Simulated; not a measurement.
# O6Cd2Si2, a composed functional: a self-consistent calculation at fixed positions

Program: an electronic-structure code (development build), plane waves with its own PAW datasets. The cell is a known structure type with other elements put in, at an estimated volume. It was generated, and needn't be a real material.

## Input

Lengths are in Å, energies in eV and positions fractional. Keys for the starting density, mixing and convergence are left out.

```yaml
crystal:
  lattice:
    - [2.501118, 4.332063, 0.0]
    - [-2.501118, 4.332063, 0.0]
    - [0.0, -2.888039, 4.883067]
  atoms:
    - { symbol: O, position: [0.5621, 0.9638, 0.7149] }
    - { symbol: O, position: [0.189, 0.5621, 0.7149] }
    - { symbol: O, position: [0.9638, 0.189, 0.7149] }
    - { symbol: O, position: [0.4379, 0.0362, 0.2851] }
    - { symbol: O, position: [0.811, 0.4379, 0.2851] }
    - { symbol: O, position: [0.0362, 0.811, 0.2851] }
    - { symbol: Cd, position: [0.36694, 0.36694, 0.10082] }
    - { symbol: Cd, position: [0.63306, 0.63306, 0.89918] }
    - { symbol: Si, position: [0.15927, 0.15927, 0.47781] }
    - { symbol: Si, position: [0.84073, 0.84073, 0.52219] }
kpoints:
  mp_grid: { grid: [4, 4, 4], shift: [0.0, 0.0, 0.0] }
magnetization:
  spin_polarized: false
scf:
  occupations: { method: fermi_dirac }
  lower_state_search: "off"
hamiltonian:
  pseudopotentials: { kind: paw }
  xc: { exchange: { b88: 0.31, rpbe: 0.69 }, correlation: lda }
basis:
  ecutwfc: 420
```

## Result

- Free energy: -21411.6440 eV per cell, -2141.1644 eV per atom (its zero depends on the PAW datasets)
- Energy extrapolated to zero smearing: -21411.6440 eV per cell
- Valence electrons: 84
- k-points at the start of the run: 14
- Spin: not polarised

Electrons near each atom are the smooth valence density's integral over a sphere (radii in Å: O 0.95, Cd 1.40, Si 1.40). The spheres may overlap, only waves up to 11 Å⁻¹ are summed, and the values aren't ionic charges.

| Atom | Electrons |
|---|---|
| O 1 | 5.85 |
| O 2 | 5.85 |
| O 3 | 5.85 |
| O 4 | 5.85 |
| O 5 | 5.85 |
| O 6 | 5.85 |
| Cd 7 | 18.88 |
| Cd 8 | 18.88 |
| Si 9 | 5.08 |
| Si 10 | 5.08 |

Long-wave Fourier components of the smooth valence density, as the integral over the cell of the density times exp(-iG·r), in electrons:

| h k l | d, Å | Re | Im |
|---|---|---|---|
| 0 0 1 | 4.883 | 15.6 | 0.00 |
| 0 1 0 | 4.154 | -14.9 | 0.00 |
| 1 1 -1 | 4.154 | -14.9 | 0.00 |
| 1 0 0 | 4.154 | -14.9 | 0.00 |
| 0 1 -1 | 3.729 | -8.40 | 0.00 |
| 1 1 0 | 3.729 | -8.40 | 0.00 |
| 1 0 -1 | 3.729 | -8.40 | 0.00 |
| 0 1 1 | 2.797 | -24.2 | 0.00 |
| 1 0 1 | 2.797 | -24.2 | 0.00 |
| 1 1 -2 | 2.797 | -24.2 | 0.00 |
| 1 2 -1 | 2.501 | 13.7 | 0.00 |
| 1 -1 0 | 2.501 | 13.7 | 0.00 |
| 2 1 -1 | 2.501 | 13.7 | 0.00 |
| 0 0 2 | 2.442 | -13.3 | 0.00 |

This state isn't known to be the ground state.
